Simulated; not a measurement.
# Zr2F4, r2SCAN: a self-consistent calculation at fixed positions

Program: an electronic-structure code (development build), plane waves with its own PAW datasets. The cell is a known structure type with other elements put in, at an estimated volume. It was generated, and needn't be a real material.

## Input

Lengths are in Å, energies in eV and positions fractional. Keys for the starting density, mixing and convergence are left out.

```yaml
crystal:
  lattice:
    - [0.0, 3.476486, 3.476486]
    - [3.476486, 0.0, 3.476486]
    - [3.476486, 3.476486, 0.0]
  atoms:
    - { symbol: Zr, position: [0.0, 0.0, 0.0] }
    - { symbol: Zr, position: [0.25, 0.25, 0.25] }
    - { symbol: F, position: [0.625, 0.625, 0.625] }
    - { symbol: F, position: [0.125, 0.625, 0.625] }
    - { symbol: F, position: [0.625, 0.625, 0.125] }
    - { symbol: F, position: [0.625, 0.125, 0.625] }
kpoints:
  mp_grid: { grid: [5, 5, 5], shift: [0.0, 0.0, 0.0] }
magnetization:
  spin_polarized: false
scf:
  occupations: { method: tetrahedron }
  lower_state_search: "off"
hamiltonian:
  pseudopotentials: { kind: paw }
  xc: r2scan
basis:
  ecutwfc: 500
```

## Result

- Free energy: -11625.7047 eV per cell, -1937.6174 eV per atom (its zero depends on the PAW datasets)
- Valence electrons: 52
- k-points at the start of the run: 10
- Spin: not polarised

Electrons near each atom are the smooth valence density's integral over a sphere (radii in Å: Zr 1.40, F 0.96). The spheres may overlap, only waves up to 11 Å⁻¹ are summed, and the values aren't ionic charges.

| Atom | Electrons |
|---|---|
| Zr 1 | 9.77 |
| Zr 2 | 9.77 |
| F 3 | 6.64 |
| F 4 | 6.64 |
| F 5 | 6.64 |
| F 6 | 6.64 |

Long-wave Fourier components of the smooth valence density, as its integral over the cell times exp(-iG·r), in electrons:

| h k l | d, Å | Re | Im |
|---|---|---|---|
| 1 1 1 | 4.014 | -1.16 | -1.16 |
| 0 0 1 | 4.014 | -1.16 | 1.16 |
| 0 1 0 | 4.014 | -1.16 | 1.16 |
| 1 0 0 | 4.014 | -1.16 | 1.16 |
| 1 1 2 | 2.458 | 9.29 | 0.00 |
| 1 -1 0 | 2.458 | 9.29 | 0.00 |
| 0 1 -1 | 2.458 | 9.29 | 0.00 |
| 1 0 -1 | 2.458 | 9.29 | 0.00 |
| 1 2 1 | 2.458 | 9.29 | 0.00 |
| 2 1 1 | 2.458 | 9.29 | 0.00 |
| 0 2 1 | 2.096 | 9.36 | 9.36 |
| 1 2 2 | 2.096 | 9.36 | -9.36 |
| 1 -1 1 | 2.096 | 9.36 | -9.36 |
| 1 -1 -1 | 2.096 | 9.36 | 9.36 |

This state isn't known to be the ground state.
